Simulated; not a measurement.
# Cd2Au2Se4Cs2, BLYP: a self-consistent calculation at fixed positions

Program: an electronic-structure code (development build), plane waves with its own PAW datasets. The cell is a known structure type with other elements put in, at an estimated volume, with no exact symmetry. It was generated, and needn't be a real material.

## Input

Lengths are in Å, energies in eV and positions fractional. Keys for the starting density, mixing and convergence are left out.

```yaml
crystal:
  lattice:
    - [6.59592485, -0.09835396, 0.00658588]
    - [3.40295218, -7.15043573, -0.04276281]
    - [-0.00603881, -0.03956421, -6.06571893]
  atoms:
    - { symbol: Cd, position: [0.73021, 0.01925, 0.507615] }
    - { symbol: Cd, position: [0.252083, 0.97787, 0.515385] }
    - { symbol: Au, position: [0.523885, 0.970358, 0.995934] }
    - { symbol: Au, position: [0.018079, 0.011092, 0.995037] }
    - { symbol: Se, position: [0.630644, 0.776848, 0.706092] }
    - { symbol: Se, position: [0.896002, 0.228741, 0.693352] }
    - { symbol: Se, position: [0.386753, 0.232989, 0.281282] }
    - { symbol: Se, position: [0.100219, 0.780035, 0.273229] }
    - { symbol: Cs, position: [0.244665, 0.495784, 0.778595] }
    - { symbol: Cs, position: [0.743648, 0.479198, 0.254233] }
kpoints:
  mp_grid: { grid: [3, 3, 3], shift: [0.0, 0.5, 0.0] }
magnetization:
  spin_polarized: false
scf:
  occupations: { method: fermi_dirac }
  lower_state_search: "off"
hamiltonian:
  pseudopotentials: { kind: paw }
  xc: blyp
total_charge: -2
basis:
  ecutwfc: 420
```

## Result

- Free energy: -76174.1954 eV per cell, -7617.4195 eV per atom (its zero depends on the PAW datasets)
- Energy extrapolated to zero smearing: -76174.0994 eV per cell
- Valence electrons: 162
- k-points at the start of the run: 14
- Spin: not polarised

Electrons near each atom are the smooth valence density's integral over a sphere (radii in Å: Cd 1.40, Au 1.40, Se 1.40, Cs 1.40). The spheres may overlap, only waves up to 11 Å⁻¹ are summed, and the values aren't ionic charges.

| Atom | Electrons |
|---|---|
| Cd 1 | 18.96 |
| Cd 2 | 18.94 |
| Au 3 | 18.06 |
| Au 4 | 18.05 |
| Se 5 | 15.45 |
| Se 6 | 15.33 |
| Se 7 | 15.20 |
| Se 8 | 15.27 |
| Cs 9 | 6.75 |
| Cs 10 | 6.77 |

Long-wave Fourier components of the smooth valence density, as its integral over the cell times exp(-iG·r), in electrons:

| h k l | d, Å | Re | Im |
|---|---|---|---|
| 0 1 0 | 7.098 | 65.4 | 0.95 |
| 0 0 1 | 6.065 | -15.0 | 2.31 |
| 1 1 0 | 6.049 | 0.78 | -1.82 |
| 1 0 0 | 5.913 | -0.06 | 1.85 |
| 0 1 1 | 4.641 | -6.20 | 6.45 |
| 0 1 -1 | 4.582 | -4.13 | -0.01 |
| 1 1 1 | 4.291 | 22.2 | -3.02 |
| 1 1 -1 | 4.276 | -26.3 | 2.53 |
| 1 0 -1 | 4.250 | 23.6 | -3.76 |
| 1 0 1 | 4.218 | -20.5 | -2.19 |
| 1 2 0 | 3.900 | 3.13 | -7.30 |
| 1 -1 0 | 3.792 | -2.57 | 2.86 |
| 0 2 0 | 3.549 | 16.0 | 7.49 |
| 2 1 0 | 3.297 | 49.1 | -10.8 |

This state isn't known to be the ground state.
